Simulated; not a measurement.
# Cs2PdBr4, PBE: a self-consistent calculation at fixed positions

Program: an electronic-structure code (development build), plane waves with its own PAW datasets. The cell is a known structure type with other elements put in, at an estimated volume. It was generated, and needn't be a real material.

## Input

Lengths are in Å, energies in eV and positions fractional. Keys for the starting density, mixing and convergence are left out.

```yaml
crystal:
  lattice:
    - [7.723862, 0.0, 0.0]
    - [0.0, 7.723862, 0.0]
    - [0.0, 0.0, 4.87358]
  atoms:
    - { symbol: Cs, position: [0.0, 0.5, 0.5] }
    - { symbol: Cs, position: [0.5, 0.0, 0.5] }
    - { symbol: Pd, position: [0.0, 0.0, 0.0] }
    - { symbol: Br, position: [0.221, 0.221, 0.0] }
    - { symbol: Br, position: [0.779, 0.221, 0.0] }
    - { symbol: Br, position: [0.779, 0.779, 0.0] }
    - { symbol: Br, position: [0.221, 0.779, 0.0] }
kpoints:
  mp_grid: { grid: [3, 3, 4], shift: [0.0, 0.0, 0.5] }
magnetization:
  spin_polarized: false
scf:
  occupations: { method: methfessel_paxton, width: 0.2785 }
  lower_state_search: "off"
hamiltonian:
  pseudopotentials: { kind: paw }
  xc: pbe
basis:
  ecutwfc: 420
```

## Result

- Free energy: -29455.6563 eV per cell, -4207.9509 eV per atom (its zero depends on the PAW datasets)
- Energy extrapolated to zero smearing: -29455.6563 eV per cell
- Valence electrons: 64
- k-points at the start of the run: 6
- Spin: not polarised

Electrons near each atom are the smooth valence density's integral over a sphere (radii in Å: Cs 1.40, Pd 1.40, Br 1.40). The spheres may overlap, only waves up to 11 Å⁻¹ are summed, and the values aren't ionic charges.

| Atom | Electrons |
|---|---|
| Cs 1 | 6.69 |
| Cs 2 | 6.69 |
| Pd 3 | 17.41 |
| Br 4 | 6.14 |
| Br 5 | 6.14 |
| Br 6 | 6.14 |
| Br 7 | 6.14 |

Long-wave Fourier components of the smooth valence density, as the integral over the cell of the density times exp(-iG·r), in electrons:

| h k l | d, Å | Re | Im |
|---|---|---|---|
| 0 1 0 | 7.724 | 21.2 | 0.00 |
| 1 0 0 | 7.724 | 21.2 | 0.00 |
| 1 1 0 | 5.462 | 3.82 | 0.00 |
| 1 -1 0 | 5.462 | 3.82 | 0.00 |
| 0 0 1 | 4.874 | 24.0 | 0.00 |
| 0 1 1 | 4.122 | 17.2 | 0.00 |
| 0 1 -1 | 4.122 | 17.2 | 0.00 |
| 1 0 1 | 4.122 | 17.2 | 0.00 |
| 1 0 -1 | 4.122 | 17.2 | 0.00 |
| 0 2 0 | 3.862 | 7.07 | 0.00 |
| 2 0 0 | 3.862 | 7.07 | 0.00 |
| 1 1 1 | 3.636 | 21.9 | 0.00 |
| 1 1 -1 | 3.636 | 21.9 | 0.00 |
| 1 -1 1 | 3.636 | 21.9 | 0.00 |

This state isn't known to be the ground state.
